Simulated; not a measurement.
# K2La2O4, a composed functional: a self-consistent calculation at fixed positions

Program: an electronic-structure code (development build), plane waves with its own PAW datasets. The cell is a known structure type with other elements put in, at an estimated volume, with no exact symmetry. It was generated, and needn't be a real material.

## Input

Lengths are in Å, energies in eV and positions fractional. Keys for the starting density, mixing and convergence are left out.

```yaml
crystal:
  lattice:
    - [5.41413995, 3.15662963, -0.06787038]
    - [-1.81376196, 3.17230327, 0.04658315]
    - [1.70825284, 1.0871859, 6.1662752]
  atoms:
    - { symbol: K, position: [0.007645, 0.984887, 0.991686] }
    - { symbol: K, position: [0.505486, 0.477969, 0.978327] }
    - { symbol: La, position: [0.97991, 0.51729, 0.505337] }
    - { symbol: La, position: [0.52059, 0.990091, 0.510002] }
    - { symbol: O, position: [0.262471, 0.56294, 0.681149] }
    - { symbol: O, position: [0.760509, 0.016444, 0.725377] }
    - { symbol: O, position: [0.219051, 0.953271, 0.291738] }
    - { symbol: O, position: [0.727267, 0.515918, 0.280752] }
kpoints:
  mp_grid: { grid: [3, 5, 3], shift: [0.0, 0.0, 0.5] }
magnetization:
  spin_polarized: false
scf:
  occupations: { method: fermi_dirac }
  lower_state_search: "off"
hamiltonian:
  pseudopotentials: { kind: paw }
  xc:
    exchange: { pbe: { weight: 1.0, kappa: 0.948, mu: 0.2274 } }
    correlation: lda
basis:
  ecutwfc: 420
```

## Result

- Free energy: -18091.5966 eV per cell, -2261.4496 eV per atom (its zero depends on the PAW datasets)
- Energy extrapolated to zero smearing: -18091.5966 eV per cell
- Valence electrons: 64
- k-points at the start of the run: 23
- Spin: not polarised

Electrons near each atom are the smooth valence density's integral over a sphere (radii in Å: K 1.40, La 1.40, O 0.95). The spheres may overlap, only waves up to 11 Å⁻¹ are summed, and the values aren't ionic charges.

| Atom | Electrons |
|---|---|
| K 1 | 7.93 |
| K 2 | 7.93 |
| La 3 | 8.37 |
| La 4 | 8.37 |
| O 5 | 5.71 |
| O 6 | 5.73 |
| O 7 | 5.65 |
| O 8 | 5.69 |

Long-wave Fourier components of the smooth valence density, as the integral over the cell of the density times exp(-iG·r), in electrons:

| h k l | d, Å | Re | Im |
|---|---|---|---|
| 0 0 1 | 6.186 | -7.51 | 1.84 |
| 1 0 0 | 5.976 | 0.24 | 1.99 |
| 1 0 1 | 5.141 | -0.42 | -1.20 |
| 1 0 -1 | 3.768 | 0.44 | 1.14 |
| 0 1 0 | 3.653 | 0.24 | 4.16 |
| 0 1 1 | 3.182 | 1.59 | -1.49 |
| 1 0 2 | 3.164 | -1.57 | -0.91 |
| 1 1 0 | 3.117 | 7.25 | 0.99 |
| 1 -1 0 | 3.117 | 0.90 | -1.90 |
| 0 1 -1 | 3.111 | 0.25 | -2.75 |
| 0 0 2 | 3.093 | 2.77 | 0.20 |
| 2 0 1 | 3.078 | 2.55 | 0.65 |
| 1 1 1 | 3.009 | -0.20 | 1.04 |
| 2 0 0 | 2.988 | 0.09 | -2.59 |

This state isn't known to be the ground state.
